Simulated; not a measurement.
# Rb2O2Cl2H2, PBE: a self-consistent calculation at fixed positions

Program: an electronic-structure code (development build), plane waves with its own PAW datasets. The cell is a known structure type with other elements put in, at an estimated volume. It was generated, and needn't be a real material.

## Input

Lengths are in Å, energies in eV and positions fractional. Keys for the starting density, mixing and convergence are left out.

```yaml
crystal:
  lattice:
    - [3.979342, 0.0, 0.0]
    - [-1.989671, 3.446211, 0.0]
    - [0.0, 0.0, 11.108562]
  atoms:
    - { symbol: Rb, position: [0.3333, 0.6667, 0.00791] }
    - { symbol: Rb, position: [0.6666, 0.3333, 0.50791] }
    - { symbol: O, position: [0.0, 0.0, 0.0892] }
    - { symbol: O, position: [0.0, 0.0, 0.5892] }
    - { symbol: Cl, position: [0.3333, 0.6667, 0.3433] }
    - { symbol: Cl, position: [0.6666, 0.3333, 0.8433] }
    - { symbol: H, position: [0.0, 0.0, 0.18] }
    - { symbol: H, position: [0.0, 0.0, 0.68] }
kpoints:
  mp_grid: { grid: [5, 5, 2], shift: [0.0, 0.0, 0.5] }
magnetization:
  spin_polarized: false
scf:
  occupations: { method: fermi_dirac, width: 0.0217 }
  lower_state_search: "off"
hamiltonian:
  pseudopotentials: { kind: paw }
  xc: pbe
basis:
  ecutwfc: 420
```

## Result

- Free energy: -9860.4177 eV per cell, -1232.5522 eV per atom (its zero depends on the PAW datasets)
- Energy extrapolated to zero smearing: -9860.4016 eV per cell
- Valence electrons: 46
- k-points at the start of the run: 15
- Spin: not polarised

Electrons near each atom are the smooth valence density's integral over a sphere (radii in Å: Rb 1.40, O 0.95, Cl 1.28, H 0.66). The spheres may overlap, only waves up to 11 Å⁻¹ are summed, and the values aren't ionic charges.

| Atom | Electrons |
|---|---|
| Rb 1 | 7.60 |
| Rb 2 | 7.60 |
| O 3 | 5.68 |
| O 4 | 5.68 |
| Cl 5 | 6.12 |
| Cl 6 | 6.12 |
| H 7 | 0.95 |
| H 8 | 0.95 |

Long-wave Fourier components of the smooth valence density, as its integral over the cell times exp(-iG·r), in electrons:

| h k l | d, Å | Re | Im |
|---|---|---|---|
| 0 0 2 | 5.554 | 13.2 | -1.95 |
| 1 0 0 | 3.446 | 1.71 | 0.00 |
| 1 -1 0 | 3.446 | 1.71 | 0.00 |
| 0 1 0 | 3.446 | 1.71 | 0.00 |
| 1 0 1 | 3.292 | -6.11 | -4.32 |
| 1 0 -1 | 3.292 | 6.12 | -4.32 |
| 1 -1 1 | 3.292 | 6.11 | 4.32 |
| 1 -1 -1 | 3.292 | -6.12 | 4.32 |
| 0 1 1 | 3.292 | 6.12 | 4.32 |
| 0 1 -1 | 3.292 | -6.12 | 4.32 |
| 1 0 2 | 2.928 | 0.50 | -11.4 |
| 1 0 -2 | 2.928 | 0.49 | 11.4 |
| 1 -1 2 | 2.928 | 0.50 | -11.4 |
| 1 -1 -2 | 2.928 | 0.49 | 11.4 |

This state isn't known to be the ground state.
